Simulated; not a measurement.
# Li2CuAs, LDA +U: a self-consistent calculation at fixed positions

Program: an electronic-structure code (development build), plane waves with its own PAW datasets. The cell is a known structure type with other elements put in, at an estimated volume. It was generated, and needn't be a real material.

## Input

Lengths are in Å, energies in eV and positions fractional. Keys for the starting density, mixing and convergence are left out.

```yaml
crystal:
  lattice:
    - [0.0, 3.107515, 3.107515]
    - [3.107515, 0.0, 3.107515]
    - [3.107515, 3.107515, 0.0]
  atoms:
    - { symbol: Li, position: [0.25, 0.25, 0.25] }
    - { symbol: Cu, position: [0.75, 0.75, 0.75] }
    - { symbol: As, position: [0.0, 0.0, 0.0] }
    - { symbol: Li, position: [0.5, 0.5, 0.5] }
kpoints:
  mp_grid: { grid: [5, 5, 5], shift: [0.0, 0.0, 0.0] }
magnetization:
  spin_polarized: false
scf:
  occupations: { method: fermi_dirac }
  lower_state_search: "off"
hamiltonian:
  pseudopotentials: { kind: paw }
  xc: lda
  hubbard:
    projectors: all-electron-ortho-atomic
    sites: [{ species: Cu, l: d, u: 3.84, j: 0.62 }]
basis:
  ecutwfc: 420
```

## Result

- Free energy: -11734.1390 eV per cell, -2933.5348 eV per atom (its zero depends on the PAW datasets)
- Energy extrapolated to zero smearing: -11734.1365 eV per cell
- Valence electrons: 40
- k-points at the start of the run: 10
- Spin: not polarised

Electrons near each atom are the smooth valence density's integral over a sphere (radii in Å: Li 1.40, Cu 1.40, As 1.40). The spheres may overlap, only waves up to 11 Å⁻¹ are summed, and the values aren't ionic charges.

| Atom | Electrons |
|---|---|
| Li 1 | 2.77 |
| Cu 2 | 18.44 |
| As 3 | 13.99 |
| Li 4 | 2.61 |

Eigenvalues of the Hubbard occupation matrices (for one spin):

- Cu 2 3d: 0.99 0.99 0.99 0.99 0.99

Long-wave Fourier components of the smooth valence density, as the integral over the cell of the density times exp(-iG·r), in electrons:

| h k l | d, Å | Re | Im |
|---|---|---|---|
| 0 0 1 | 3.588 | 9.21 | 13.7 |
| 0 1 0 | 3.588 | 9.21 | 13.7 |
| 1 0 0 | 3.588 | 9.21 | 13.7 |
| 1 1 1 | 3.588 | 9.21 | -13.7 |
| 0 1 1 | 3.107 | -4.53 | 0.00 |
| 1 0 1 | 3.107 | -4.53 | 0.00 |
| 1 1 0 | 3.107 | -4.53 | 0.00 |
| 0 1 -1 | 2.197 | 23.1 | 0.00 |
| 1 0 -1 | 2.197 | 23.1 | 0.00 |
| 1 1 2 | 2.197 | 23.1 | 0.00 |
| 1 -1 0 | 2.197 | 23.1 | 0.00 |
| 1 2 1 | 2.197 | 23.1 | 0.00 |
| 2 1 1 | 2.197 | 23.1 | 0.00 |
| 0 1 2 | 1.874 | 5.19 | -9.36 |

This state isn't known to be the ground state.
